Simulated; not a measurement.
# HSiGaCaAu2Cr2S4, PBE: a self-consistent calculation at fixed positions

Program: an electronic-structure code (development build), plane waves with its own PAW datasets. The cell is a stack of two films. It was generated, and needn't be a real material.

## Input

Lengths are in Å, energies in eV and positions fractional. Keys for the starting density, mixing and convergence are left out.

```yaml
crystal:
  lattice:
    - [6.829442, -0.045485, 0.029103]
    - [1.094421, -3.592815, -0.003968]
    - [0.039059, 0.021637, 9.122048]
  atoms:
    - { symbol: H, position: [0.339577, 0.273741, 0.287407] }
    - { symbol: Si, position: [0.136641, 0.845768, 0.028218] }
    - { symbol: Ga, position: [0.107559, 0.366324, 0.16625] }
    - { symbol: Ca, position: [0.624298, 0.116543, 0.106477] }
    - { symbol: Au, position: [0.221445, 0.123408, 0.536636] }
    - { symbol: Au, position: [0.269366, 0.625528, 0.871033] }
    - { symbol: Cr, position: [0.689556, 0.409424, 0.3725] }
    - { symbol: Cr, position: [0.762428, 0.863874, 0.705517] }
    - { symbol: S, position: [0.538119, 0.95293, 0.508889] }
    - { symbol: S, position: [0.606958, 0.462858, 0.833883] }
    - { symbol: S, position: [0.893179, 0.319937, 0.577359] }
    - { symbol: S, position: [0.953562, 0.77811, 0.91635] }
kpoints:
  mp_grid: { grid: [3, 5, 2], shift: [0.0, 0.5, 0.5] }
magnetization:
  spin_polarized: false
scf:
  occupations: { method: fermi_dirac }
  lower_state_search: "off"
hamiltonian:
  pseudopotentials: { kind: paw }
  xc: pbe
basis:
  ecutwfc: 420
```

## Result

- Free energy: -42902.7067 eV per cell, -3575.2256 eV per atom (its zero depends on the PAW datasets)
- Energy extrapolated to zero smearing: -42902.4769 eV per cell
- Valence electrons: 118
- k-points at the start of the run: 15
- Spin: not polarised

Electrons near each atom are the smooth valence density's integral over a sphere (radii in Å: H 0.66, Si 1.40, Ga 1.40, Ca 1.40, Au 1.40, Cr 1.40, S 1.32). The spheres may overlap, only waves up to 11 Å⁻¹ are summed, and the values aren't ionic charges.

| Atom | Electrons |
|---|---|
| H 1 | 0.59 |
| Si 2 | 7.05 |
| Ga 3 | 12.25 |
| Ca 4 | 8.49 |
| Au 5 | 18.24 |
| Au 6 | 18.80 |
| Cr 7 | 13.19 |
| Cr 8 | 13.67 |
| S 9 | 5.81 |
| S 10 | 5.59 |
| S 11 | 5.74 |
| S 12 | 6.37 |

Long-wave Fourier components of the smooth valence density, as its integral over the cell times exp(-iG·r), in electrons:

| h k l | d, Å | Re | Im |
|---|---|---|---|
| 0 0 1 | 9.122 | -4.29 | 12.7 |
| 1 0 0 | 6.520 | 1.97 | -4.77 |
| 1 0 1 | 5.328 | 7.18 | -8.91 |
| 1 0 -1 | 5.280 | 0.69 | -8.54 |
| 0 0 2 | 4.561 | 6.98 | 0.04 |
| 1 0 2 | 3.754 | 0.69 | -27.3 |
| 1 0 -2 | 3.720 | -1.80 | -4.38 |
| 1 1 0 | 3.631 | -4.75 | 2.40 |
| 0 1 0 | 3.585 | -3.75 | -8.15 |
| 1 1 1 | 3.374 | 0.07 | 31.0 |
| 1 1 -1 | 3.373 | 20.7 | 22.6 |
| 0 1 -1 | 3.342 | 11.8 | 6.94 |
| 0 1 1 | 3.331 | -37.0 | 22.8 |
| 2 0 0 | 3.260 | -32.8 | -22.4 |

This state isn't known to be the ground state.
